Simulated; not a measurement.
# Br6Cr2, PBE with spin-orbit coupling: a self-consistent calculation at fixed positions

Program: an electronic-structure code (development build), plane waves with its own PAW datasets. The cell is a known structure type with other elements put in, then strained and with its atoms displaced. It was generated, and needn't be a real material.

## Input

Lengths are in Å, energies in eV and positions fractional. Keys for the starting density, mixing and convergence are left out.

```yaml
crystal:
  lattice:
    - [5.996312, 0.086452, -0.083058]
    - [2.922819, -5.406463, -0.190127]
    - [2.013878, -0.134652, -5.934535]
  atoms:
    - { symbol: Br, position: [0.43112, 0.659874, 0.217798] }
    - { symbol: Br, position: [0.929047, 0.657413, 0.779411] }
    - { symbol: Br, position: [0.59211, 0.337767, 0.7657] }
    - { symbol: Br, position: [0.079206, 0.345433, 0.220264] }
    - { symbol: Cr, position: [0.160967, 0.651489, 0.010572], spin: 3, spin_axis: [0.32128, -0.02148, -0.94674] }
    - { symbol: Cr, position: [0.845395, 0.319242, 0.002147], spin: 3, spin_axis: [0.32128, -0.02148, -0.94674] }
    - { symbol: Br, position: [0.236726, 0.991108, 0.778155] }
    - { symbol: Br, position: [0.773809, 0.99729, 0.230089] }
kpoints:
  mp_grid: { grid: [4, 4, 3], shift: [0.0, 0.5, 0.5] }
magnetization:
  noncollinear: true
  spin_orbit: true
scf:
  occupations: { method: fermi_dirac }
hamiltonian:
  pseudopotentials: { kind: paw_fr }
  xc: pbe
basis:
  ecutwfc: 420
```

## Result

- Free energy: -23462.0326 eV per cell, -2932.7541 eV per atom (its zero depends on the PAW datasets)
- Energy extrapolated to zero smearing: -23462.0321 eV per cell
- Valence electrons: 70
- k-points at the start of the run: 48
- Spin: spinor wavefunctions
- Total spin moment of the cell: about (-1.4, -1.9, -5.5) μB

Electrons near each atom are the smooth valence density's integral over a sphere (radii in Å: Br 1.40, Cr 1.40). The spheres may overlap, only waves up to 11 Å⁻¹ are summed, and the values aren't ionic charges. The spin moments are the program's own, under a smooth weight round each atom that overlaps its neighbours', so an atom can show some of a neighbour's spin and they needn't add up to the total.

| Atom | Electrons | Spin moment (x, y, z), μB |
|---|---|---|
| Br 1 | 6.16 | -0.01, -0.01, -0.02 |
| Br 2 | 6.24 | -0.02, -0.02, -0.06 |
| Br 3 | 6.14 | -0.01, -0.01, -0.02 |
| Br 4 | 6.32 | -0.03, -0.04, -0.10 |
| Cr 5 | 13.71 | -0.60, -0.82, -2.33 |
| Cr 6 | 13.62 | -0.62, -0.82, -2.36 |
| Br 7 | 6.17 | -0.01, -0.01, -0.02 |
| Br 8 | 6.20 | -0.01, -0.01, -0.04 |

Long-wave Fourier components of the smooth valence density, as the integral over the cell of the density times exp(-iG·r), in electrons:

| h k l | d, Å | Re | Im |
|---|---|---|---|
| 0 0 1 | 5.899 | 30.0 | -0.90 |
| 0 1 0 | 5.442 | -13.0 | -0.70 |
| 1 0 0 | 5.107 | 14.3 | 0.10 |
| 1 1 0 | 4.923 | 11.8 | 0.50 |
| 1 1 1 | 4.559 | 10.8 | 0.37 |
| 1 0 1 | 4.534 | 12.9 | -1.06 |
| 0 1 1 | 4.115 | -10.7 | -0.07 |
| 0 1 -1 | 3.894 | -11.4 | -1.13 |
| 1 0 -1 | 3.420 | 11.4 | -0.13 |
| 1 1 -1 | 3.299 | 7.98 | 0.22 |
| 1 -1 0 | 3.116 | -18.8 | 2.08 |
| 1 2 0 | 2.992 | -17.3 | -3.00 |
| 1 1 2 | 2.982 | 8.14 | -0.44 |
| 2 1 1 | 2.964 | 16.9 | 0.35 |

This state isn't known to be the ground state.
